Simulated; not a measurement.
# InF5, PBE: a self-consistent calculation at fixed positions

Program: an electronic-structure code (development build), plane waves with its own PAW datasets. The cell is a known structure type with other elements put in, at an estimated volume. It was generated, and needn't be a real material.

## Input

Lengths are in Å, energies in eV and positions fractional. Keys for the starting density, mixing and convergence are left out.

```yaml
crystal:
  lattice:
    - [0.0, 0.0, 4.169305]
    - [3.178725, -3.178725, 2.084652]
    - [3.178725, 3.178725, -2.084652]
  atoms:
    - { symbol: In, position: [0.0, 0.0, 0.0] }
    - { symbol: F, position: [0.5, 0.0, 0.0] }
    - { symbol: F, position: [0.095, 0.1909, 0.3809] }
    - { symbol: F, position: [0.2859, 0.6191, 0.1909] }
    - { symbol: F, position: [0.905, 0.8091, 0.6191] }
    - { symbol: F, position: [0.7141, 0.3809, 0.8091] }
kpoints:
  mp_grid: { grid: [5, 4, 4], shift: [0.5, 0.5, 0.5] }
magnetization:
  spin_polarized: false
scf:
  occupations: { method: gaussian, width: 0.0269 }
  lower_state_search: "off"
hamiltonian:
  pseudopotentials: { kind: paw }
  xc: pbe
total_charge: -1
basis:
  ecutwfc: 420
```

## Result

- Free energy: -9632.5117 eV per cell, -1605.4186 eV per atom (its zero depends on the PAW datasets)
- Energy extrapolated to zero smearing: -9632.5096 eV per cell
- Valence electrons: 49
- k-points at the start of the run: 40
- Spin: not polarised

Electrons near each atom are the smooth valence density's integral over a sphere (radii in Å: In 1.40, F 0.96). The spheres may overlap, only waves up to 11 Å⁻¹ are summed, and the values aren't ionic charges.

| Atom | Electrons |
|---|---|
| In 1 | 12.47 |
| F 2 | 6.78 |
| F 3 | 6.69 |
| F 4 | 6.68 |
| F 5 | 6.69 |
| F 6 | 6.68 |

Long-wave Fourier components of the smooth valence density, as its integral over the cell times exp(-iG·r), in electrons:

| h k l | d, Å | Re | Im |
|---|---|---|---|
| 0 1 0 | 4.495 | 11.2 | 0.00 |
| 0 0 1 | 4.495 | 11.2 | 0.00 |
| 1 0 0 | 3.486 | 9.51 | 0.00 |
| 1 1 0 | 3.486 | 9.51 | 0.00 |
| 1 1 -1 | 3.486 | 9.51 | 0.00 |
| 1 0 -1 | 3.486 | 9.51 | 0.00 |
| 0 1 -1 | 3.179 | 7.44 | 0.00 |
| 0 1 1 | 3.179 | 7.44 | 0.00 |
| 1 0 1 | 2.349 | -17.0 | 0.00 |
| 1 0 -2 | 2.349 | 4.18 | 0.00 |
| 1 1 1 | 2.349 | 4.18 | 0.00 |
| 1 1 -2 | 2.349 | -17.0 | 0.00 |
| 1 2 0 | 2.349 | -17.0 | 0.00 |
| 1 2 -1 | 2.349 | 4.19 | 0.00 |

This state isn't known to be the ground state.
